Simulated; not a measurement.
# Mg, PBE: a self-consistent calculation at fixed positions

Program: an electronic-structure code (development build), plane waves with its own PAW datasets. The system is an isolated atom, molecule or cluster in a periodic box.

## Input

Lengths are in Å, energies in eV and positions fractional. Keys for the starting density, mixing and convergence are left out.

```yaml
crystal:
  lattice:
    - [7.092807, 0.0, 0.0]
    - [0.0, 7.7805, 0.0]
    - [0.0, 0.0, 6.40038]
  atoms:
    - { symbol: Mg, position: [0.611634, 0.45085, 0.429232] }
kpoints:
  mp_grid: { grid: [1, 1, 1], shift: [0.0, 0.0, 0.0] }
magnetization:
  spin_polarized: false
scf:
  occupations: { method: fermi_dirac }
  lower_state_search: "off"
hamiltonian:
  pseudopotentials: { kind: paw }
  xc: pbe
basis:
  ecutwfc: 420
```

## Result

- Free energy: -1922.5557 eV per cell, -1922.5557 eV per atom (its zero depends on the PAW datasets)
- Energy extrapolated to zero smearing: -1922.5557 eV per cell
- Valence electrons: 10
- k-points at the start of the run: 1
- Spin: not polarised

Electrons near each atom are the smooth valence density's integral over a sphere (radii in Å: Mg 1.40). The spheres may overlap, only waves up to 11 Å⁻¹ are summed, and the values aren't ionic charges.

| Atom | Electrons |
|---|---|
| Mg 1 | 8.67 |

Long-wave Fourier components of the smooth valence density, as its integral over the cell times exp(-iG·r), in electrons:

| h k l | d, Å | Re | Im |
|---|---|---|---|
| 0 1 0 | 7.780 | -8.78 | -2.80 |
| 1 0 0 | 7.093 | -6.93 | 5.85 |
| 0 0 1 | 6.400 | -8.00 | -3.81 |
| 1 1 0 | 5.242 | 7.88 | -3.26 |
| 1 -1 0 | 5.242 | 4.53 | -7.22 |
| 0 1 1 | 4.943 | 6.11 | 5.73 |
| 0 1 -1 | 4.943 | 8.30 | -1.13 |
| 1 0 1 | 4.752 | 8.01 | -2.10 |
| 1 0 -1 | 4.752 | 3.41 | -7.55 |
| 1 1 1 | 4.055 | -7.90 | -0.41 |
| 1 1 -1 | 4.055 | -5.29 | 5.87 |
| 1 -1 1 | 4.055 | -6.67 | 4.24 |
| 1 -1 -1 | 4.055 | -0.91 | 7.85 |
| 0 2 0 | 3.890 | 6.39 | 4.54 |

This state isn't known to be the ground state.
